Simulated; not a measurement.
# Tm2Ir4MnBi2Te4, r2SCAN: a self-consistent calculation at fixed positions

Program: an electronic-structure code (development build), plane waves with its own PAW datasets. The cell is a stack of two films. It was generated, and needn't be a real material.

## Input

Lengths are in Å, energies in eV and positions fractional. Keys for the starting density, mixing and convergence are left out.

```yaml
crystal:
  lattice:
    - [4.692111, -0.020709, 0.003194]
    - [2.328119, 4.006105, 0.013386]
    - [0.01158, 0.049354, 16.639224]
  atoms:
    - { symbol: Tm, position: [0.721496, 0.682595, 0.058133] }
    - { symbol: Tm, position: [0.041249, 0.01554, 0.130017] }
    - { symbol: Ir, position: [0.540976, 0.509159, 0.226269] }
    - { symbol: Ir, position: [0.387231, 0.344496, 0.086097] }
    - { symbol: Ir, position: [0.535295, 0.009145, 0.236487] }
    - { symbol: Ir, position: [0.046163, 0.526416, 0.234969] }
    - { symbol: Mn, position: [0.794577, 0.525708, 0.841906] }
    - { symbol: Bi, position: [0.453366, 0.188595, 0.361339] }
    - { symbol: Bi, position: [0.449703, 0.130177, 0.661005] }
    - { symbol: Te, position: [0.147283, 0.827077, 0.448762] }
    - { symbol: Te, position: [0.791419, 0.489116, 0.578054] }
    - { symbol: Te, position: [0.138135, 0.830587, 0.776311] }
    - { symbol: Te, position: [0.468987, 0.148542, 0.917508] }
kpoints:
  mp_grid: { grid: [5, 5, 1], shift: [0.5, 0.0, 0.5] }
magnetization:
  spin_polarized: false
scf:
  occupations: { method: fermi_dirac }
  lower_state_search: standard
hamiltonian:
  pseudopotentials: { kind: paw }
  xc: r2scan
basis:
  ecutwfc: 500
```

## Result

- Free energy: -130336.4727 eV per cell, -10025.8825 eV per atom (its zero depends on the PAW datasets)
- Energy extrapolated to zero smearing: -130335.9992 eV per cell
- Valence electrons: 223
- k-points at the start of the run: 13
- Spin: not polarised

Electrons near each atom are the smooth valence density's integral over a sphere (radii in Å: Tm 1.40, Ir 1.40, Mn 1.40, Bi 1.40, Te 1.40). The spheres may overlap, only waves up to 11 Å⁻¹ are summed, and the values aren't ionic charges.

| Atom | Electrons |
|---|---|
| Tm 1 | 21.18 |
| Tm 2 | 21.33 |
| Ir 3 | 16.94 |
| Ir 4 | 16.31 |
| Ir 5 | 17.32 |
| Ir 6 | 16.86 |
| Mn 7 | 14.03 |
| Bi 8 | 13.29 |
| Bi 9 | 12.71 |
| Te 10 | 14.07 |
| Te 11 | 14.07 |
| Te 12 | 14.09 |
| Te 13 | 14.06 |

Long-wave Fourier components of the smooth valence density, as its integral over the cell times exp(-iG·r), in electrons:

| h k l | d, Å | Re | Im |
|---|---|---|---|
| 0 0 1 | 16.639 | 34.8 | -43.7 |
| 0 0 2 | 8.319 | -24.4 | -31.9 |
| 0 0 3 | 5.546 | -26.8 | -3.15 |
| 0 0 4 | 4.160 | -11.0 | -11.3 |
| 1 0 0 | 4.067 | -17.5 | 3.68 |
| 1 1 0 | 4.036 | -19.0 | 3.36 |
| 0 1 0 | 4.016 | -3.40 | 1.95 |
| 1 0 -1 | 3.953 | 0.89 | 3.86 |
| 1 0 1 | 3.949 | -12.0 | 20.4 |
| 1 1 1 | 3.926 | 1.61 | -0.90 |
| 1 1 -1 | 3.918 | -26.0 | -1.61 |
| 0 1 1 | 3.909 | -6.06 | 0.98 |
| 0 1 -1 | 3.899 | -0.18 | 1.36 |
| 1 0 -2 | 3.656 | -7.12 | 17.3 |

This state isn't known to be the ground state.
